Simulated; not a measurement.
# Fe2O4Na2, r2SCAN: a self-consistent calculation at fixed positions

Program: an electronic-structure code (development build), plane waves with its own PAW datasets. The cell is a known structure type with other elements put in, at an estimated volume. It was generated, and needn't be a real material.

## Input

Lengths are in Å, energies in eV and positions fractional. Keys for the starting density, mixing and convergence are left out.

```yaml
crystal:
  lattice:
    - [2.87119962, 0.0, 0.0]
    - [-1.43559981, 2.48653688, 0.0]
    - [0.0, 0.0, 11.31670486]
  atoms:
    - { symbol: Fe, position: [0.6667, 0.3333, 0.25] }
    - { symbol: Fe, position: [0.3334, 0.6667, 0.75] }
    - { symbol: O, position: [0.3333, 0.6667, 0.1418] }
    - { symbol: O, position: [0.6666, 0.3333, 0.6418] }
    - { symbol: O, position: [0.3333, 0.6667, 0.3582] }
    - { symbol: O, position: [0.6667, 0.3334, 0.8582] }
    - { symbol: Na, position: [0.0, 0.0, 0.0] }
    - { symbol: Na, position: [0.0, 0.0, 0.5] }
kpoints:
  mp_grid: { grid: [7, 7, 2], shift: [0.0, 0.0, 0.0] }
magnetization:
  spin_polarized: false
scf:
  occupations: { method: fermi_dirac }
  lower_state_search: "off"
hamiltonian:
  pseudopotentials: { kind: paw }
  xc: r2scan
basis:
  ecutwfc: 500
```

## Result

- Free energy: -14221.0292 eV per cell, -1777.6287 eV per atom (its zero depends on the PAW datasets)
- Energy extrapolated to zero smearing: -14220.8474 eV per cell
- Valence electrons: 74
- k-points at the start of the run: 50
- Spin: not polarised

Electrons near each atom are the smooth valence density's integral over a sphere (radii in Å: Fe 1.40, O 0.95, Na 1.40). The spheres may overlap, only waves up to 11 Å⁻¹ are summed, and the values aren't ionic charges.

| Atom | Electrons |
|---|---|
| Fe 1 | 15.90 |
| Fe 2 | 15.90 |
| O 3 | 5.65 |
| O 4 | 5.65 |
| O 5 | 5.65 |
| O 6 | 5.65 |
| Na 7 | 8.61 |
| Na 8 | 8.61 |

Long-wave Fourier components of the smooth valence density, as the integral over the cell of the density times exp(-iG·r), in electrons:

| h k l | d, Å | Re | Im |
|---|---|---|---|
| 0 0 2 | 5.658 | -17.1 | 0.00 |
| 0 0 4 | 2.829 | 19.2 | 0.00 |
| 0 1 0 | 2.486 | -5.51 | 0.00 |
| 1 0 0 | 2.486 | -5.52 | 0.00 |
| 1 -1 0 | 2.486 | -5.52 | 0.00 |
| 0 1 1 | 2.429 | -6.92 | 0.00 |
| 0 1 -1 | 2.429 | 6.92 | 0.00 |
| 1 0 1 | 2.429 | 6.91 | -0.01 |
| 1 0 -1 | 2.429 | -6.91 | 0.01 |
| 1 -1 1 | 2.429 | -6.91 | 0.01 |
| 1 -1 -1 | 2.429 | 6.91 | -0.01 |
| 0 1 2 | 2.276 | 22.5 | 0.00 |
| 0 1 -2 | 2.276 | 22.5 | 0.00 |
| 1 0 2 | 2.276 | 22.5 | 0.00 |

This state isn't known to be the ground state. Spin polarisation was switched off, and a magnetic state may lie much lower.
